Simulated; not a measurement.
# Te2Ca4N2, PBE: a self-consistent calculation at fixed positions

Program: an electronic-structure code (development build), plane waves with its own PAW datasets. The cell is a known structure type with other elements put in, then strained and with its atoms displaced. It was generated, and needn't be a real material.

## Input

Lengths are in Å, energies in eV and positions fractional. Keys for the starting density, mixing and convergence are left out.

```yaml
crystal:
  lattice:
    - [3.61313, 0.025637, -0.076569]
    - [1.733241, -10.127659, -0.146599]
    - [0.107721, -0.053278, -5.147661]
  atoms:
    - { symbol: Te, position: [0.996994, 0.925599, 0.769109] }
    - { symbol: Te, position: [0.982979, 0.081555, 0.276462] }
    - { symbol: Ca, position: [0.241527, 0.560116, 0.726533] }
    - { symbol: Ca, position: [0.702799, 0.46546, 0.258111] }
    - { symbol: "N", position: [0.822106, 0.397672, 0.699901] }
    - { symbol: "N", position: [0.202539, 0.59099, 0.219071] }
    - { symbol: Ca, position: [0.397766, 0.247096, 0.749448] }
    - { symbol: Ca, position: [0.696076, 0.775228, 0.26171] }
kpoints:
  mp_grid: { grid: [5, 2, 4], shift: [0.0, 0.0, 0.5] }
magnetization:
  spin_polarized: false
scf:
  occupations: { method: fermi_dirac, width: 0.0114 }
  lower_state_search: "off"
hamiltonian:
  pseudopotentials: { kind: paw }
  xc: pbe
basis:
  ecutwfc: 420
```

## Result

- Free energy: -22000.7622 eV per cell, -2750.0953 eV per atom (its zero depends on the PAW datasets)
- Energy extrapolated to zero smearing: -22000.7605 eV per cell
- Valence electrons: 82
- k-points at the start of the run: 20
- Spin: not polarised

Electrons near each atom are the smooth valence density's integral over a sphere (radii in Å: Te 1.40, Ca 1.40, N 1.02). The spheres may overlap, only waves up to 11 Å⁻¹ are summed, and the values aren't ionic charges.

| Atom | Electrons |
|---|---|
| Te 1 | 14.09 |
| Te 2 | 14.07 |
| Ca 3 | 8.59 |
| Ca 4 | 8.87 |
| N 5 | 4.71 |
| N 6 | 4.76 |
| Ca 7 | 8.52 |
| Ca 8 | 8.46 |

Long-wave Fourier components of the smooth valence density, as its integral over the cell times exp(-iG·r), in electrons:

| h k l | d, Å | Re | Im |
|---|---|---|---|
| 0 1 0 | 10.138 | 2.45 | 0.41 |
| 0 0 1 | 5.143 | -3.30 | -0.14 |
| 0 2 0 | 5.069 | 15.4 | -0.31 |
| 0 1 1 | 4.627 | 5.09 | 2.29 |
| 0 1 -1 | 4.548 | -2.59 | 2.18 |
| 0 2 1 | 3.650 | -16.9 | -0.37 |
| 0 2 -1 | 3.572 | 15.2 | 2.31 |
| 1 0 0 | 3.564 | 15.7 | 3.07 |
| 1 1 0 | 3.545 | 16.2 | 5.08 |
| 0 3 0 | 3.379 | -6.87 | 2.61 |
| 1 -1 0 | 3.205 | 17.2 | -0.36 |
| 1 2 0 | 3.165 | 2.80 | -1.99 |
| 1 1 1 | 2.983 | -17.4 | 2.87 |
| 1 0 1 | 2.983 | 13.6 | -1.73 |

This state isn't known to be the ground state.
